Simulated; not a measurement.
# ErPt, r2SCAN +U: a self-consistent calculation at fixed positions

Program: an electronic-structure code (development build), plane waves with its own PAW datasets. The cell is a known structure type with other elements put in, then strained and with its atoms displaced. It was generated, and needn't be a real material.

## Input

Lengths are in Å, energies in eV and positions fractional. Keys for the starting density, mixing and convergence are left out.

```yaml
crystal:
  lattice:
    - [3.439052, -0.006328, -0.016696]
    - [-0.006328, 3.478662, 0.048251]
    - [-0.016696, 0.048251, 3.516621]
  atoms:
    - { symbol: Er, position: [0.488668, 0.537234, 0.527126] }
    - { symbol: Pt, position: [0.98372, 0.957967, 0.000449] }
kpoints:
  mp_grid: { grid: [5, 5, 5], shift: [0.0, 0.0, 0.0] }
magnetization:
  spin_polarized: true
scf:
  occupations: { method: tetrahedron }
hamiltonian:
  pseudopotentials: { kind: paw }
  xc: r2scan
  hubbard:
    projectors: all-electron-ortho-atomic
    sites: [{ species: Er, l: f, u_eff: 2.89 }]
basis:
  ecutwfc: 500
```

## Result

- Free energy: -24638.6815 eV per cell, -12319.3407 eV per atom (its zero depends on the PAW datasets)
- Valence electrons: 40
- k-points at the start of the run: 63
- Spin: collinear
- Total spin moment of the cell: about 3.2 μB

Electrons near each atom are the smooth valence density's integral over a sphere (radii in Å: Er 1.40, Pt 1.40). The spheres may overlap, only waves up to 11 Å⁻¹ are summed, and the values aren't ionic charges. The spin moments are the program's own, from other spheres that don't overlap.

| Atom | Electrons | Spin moment, μB |
|---|---|---|
| Er 1 | 19.87 | 3.06 |
| Pt 2 | 17.06 | 0.03 |

Eigenvalues of the Hubbard occupation matrices (spin up; spin down):

- Er 1 4f: 1.00 1.00 1.00 1.00 1.00 1.00 1.00; 0.00 0.00 0.00 1.00 1.00 1.00 1.00

Long-wave Fourier components of the smooth valence density, as its integral over the cell times exp(-iG·r), in electrons:

| h k l | d, Å | Re | Im |
|---|---|---|---|
| 0 0 1 | 3.515 | -3.07 | 2.66 |
| 0 1 0 | 3.478 | -3.32 | 6.92 |
| 1 0 0 | 3.439 | -3.32 | 0.15 |
| 0 1 1 | 2.507 | 20.2 | -2.60 |
| 1 0 -1 | 2.470 | 20.7 | 3.88 |
| 1 -1 0 | 2.450 | 20.3 | 2.28 |
| 1 0 1 | 2.447 | 20.8 | -0.35 |
| 1 1 0 | 2.441 | 20.2 | 1.13 |
| 0 1 -1 | 2.439 | 20.6 | 1.51 |
| 1 -1 -1 | 2.035 | -2.79 | -5.75 |
| 1 1 1 | 2.017 | -3.71 | 5.60 |
| 1 1 -1 | 1.993 | -4.26 | 2.17 |
| 1 -1 1 | 1.986 | -3.83 | -2.36 |
| 0 0 2 | 1.758 | 12.9 | -2.86 |

This state isn't known to be the ground state. An open f shell has many self-consistent states, and a run often ends in a higher one.
